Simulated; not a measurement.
# Si2Se2Zr2, revPBE0: a self-consistent calculation at fixed positions

Program: an electronic-structure code (development build), plane waves with its own PAW datasets. The cell matches entry 9008350 of the Crystallography Open Database, at 0.986 times its volume per atom.

## Input

Lengths are in Å, energies in eV and positions fractional. Keys for the starting density, mixing and convergence are left out.

```yaml
crystal:
  lattice:
    - [3.607474, 0.0, 0.0]
    - [0.0, 3.607474, 0.0]
    - [0.0, 0.0, 8.321877]
  atoms:
    - { symbol: Si, position: [0.0, 0.0, 0.0] }
    - { symbol: Si, position: [0.5, 0.5, 0.0] }
    - { symbol: Se, position: [0.5, 0.0, 0.6219] }
    - { symbol: Se, position: [0.0, 0.5, 0.3781] }
    - { symbol: Zr, position: [0.5, 0.0, 0.2574] }
    - { symbol: Zr, position: [0.0, 0.5, 0.7426] }
kpoints:
  mp_grid: { grid: [3, 3, 1], shift: [0, 0, 0] }
magnetization:
  spin_polarized: false
scf:
  occupations: { method: fermi_dirac, width: 0.0353 }
hamiltonian:
  pseudopotentials: { kind: paw }
  xc: revpbe0
basis:
  ecutwfc: 420
```

## Result

The hybrid ran on the mesh above. Its free energy and density were then corrected to a 5×5×2 mesh, by adding the change that a revPBE run showed between the two meshes.

- Free energy: -20609.5687 eV per cell, -3434.9281 eV per atom (its zero depends on the PAW datasets)
- Valence electrons: 64
- k-points at the start of the run: 3
- Spin: not polarised

Electrons near each atom are the smooth valence density's integral over a sphere (radii in Å: Si 1.40, Se 1.40, Zr 1.40). The spheres may overlap, only waves up to 11 Å⁻¹ are summed, and the values aren't ionic charges.

| Atom | Electrons |
|---|---|
| Si 1 | 3.57 |
| Si 2 | 3.57 |
| Se 3 | 15.25 |
| Se 4 | 15.25 |
| Zr 5 | 10.05 |
| Zr 6 | 10.05 |

Long-wave Fourier components of the smooth valence density, as its integral over the cell times exp(-iG·r), in electrons:

| h k l | d, Å | Re | Im |
|---|---|---|---|
| 0 0 1 | 8.322 | -15.9 | 0.00 |
| 0 0 2 | 4.161 | -10.8 | 0.00 |
| 0 1 1 | 3.310 | 0.00 | 3.00 |
| 0 1 -1 | 3.310 | 0.00 | -3.00 |
| 1 0 1 | 3.310 | 0.00 | -3.00 |
| 1 0 -1 | 3.310 | 0.00 | 3.00 |
| 0 0 3 | 2.774 | 16.6 | 0.00 |
| 0 1 2 | 2.726 | 0.00 | -19.5 |
| 0 1 -2 | 2.726 | 0.00 | 19.5 |
| 1 0 2 | 2.726 | 0.00 | 19.5 |
| 1 0 -2 | 2.726 | 0.00 | -19.5 |
| 1 1 0 | 2.551 | -27.7 | 0.00 |
| 1 -1 0 | 2.551 | -27.7 | 0.00 |
| 1 1 1 | 2.439 | 14.8 | 0.00 |

This state isn't known to be the ground state.
